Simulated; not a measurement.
# YbGe2PtPd, PBEsol: a self-consistent calculation at fixed positions

Program: an electronic-structure code (development build), plane waves with its own PAW datasets. The cell is a crystal's, with a point defect. It was generated, and needn't be a real material.

## Input

Lengths are in Å, energies in eV and positions fractional. Keys for the starting density, mixing and convergence are left out.

```yaml
crystal:
  lattice:
    - [0.025164, 4.252228, 0.029854]
    - [4.283984, 0.025164, -0.003455]
    - [2.158607, 2.10385, -5.04909]
  atoms:
    - { symbol: Yb, position: [0.014743, 0.977793, 0.99869] }
    - { symbol: Ge, position: [0.351704, 0.371307, 0.249572] }
    - { symbol: Ge, position: [0.620419, 0.621237, 0.733022] }
    - { symbol: Pt, position: [0.755213, 0.27263, 0.484625] }
    - { symbol: Pd, position: [0.258231, 0.750779, 0.50545] }
kpoints:
  mp_grid: { grid: [5, 5, 4], shift: [0.0, 0.0, 0.5] }
magnetization:
  spin_polarized: false
scf:
  occupations: { method: fermi_dirac, width: 0.0845 }
  lower_state_search: "off"
hamiltonian:
  pseudopotentials: { kind: paw }
  xc: pbesol
basis:
  ecutwfc: 420
```

## Result

- Free energy: -41477.6148 eV per cell, -8295.5230 eV per atom (its zero depends on the PAW datasets)
- Energy extrapolated to zero smearing: -41477.5544 eV per cell
- Valence electrons: 88
- k-points at the start of the run: 50
- Spin: not polarised

Electrons near each atom are the smooth valence density's integral over a sphere (radii in Å: Yb 1.40, Ge 1.40, Pt 1.40, Pd 1.40). The spheres may overlap, only waves up to 11 Å⁻¹ are summed, and the values aren't ionic charges.

| Atom | Electrons |
|---|---|
| Yb 1 | 21.99 |
| Ge 2 | 13.35 |
| Ge 3 | 13.40 |
| Pt 4 | 17.22 |
| Pd 5 | 17.56 |

Long-wave Fourier components of the smooth valence density, as its integral over the cell times exp(-iG·r), in electrons:

| h k l | d, Å | Re | Im |
|---|---|---|---|
| 0 0 1 | 5.062 | -10.9 | -0.82 |
| 0 1 1 | 3.948 | 3.92 | 1.09 |
| 0 1 0 | 3.943 | 1.16 | 2.95 |
| 1 0 0 | 3.940 | 3.83 | -3.56 |
| 1 0 1 | 3.901 | 5.19 | -3.28 |
| 1 1 1 | 3.036 | 13.0 | 6.09 |
| 1 -1 0 | 3.000 | 12.7 | -3.19 |
| 1 0 -1 | 2.661 | 28.1 | -0.10 |
| 0 1 2 | 2.653 | 30.0 | 5.08 |
| 0 1 -1 | 2.649 | 30.9 | 0.40 |
| 1 0 2 | 2.626 | 25.1 | 0.46 |
| 1 1 0 | 2.614 | 33.5 | -1.67 |
| 1 1 2 | 2.593 | 33.5 | -0.38 |
| 1 -1 -1 | 2.593 | 32.0 | -3.59 |

This state isn't known to be the ground state.
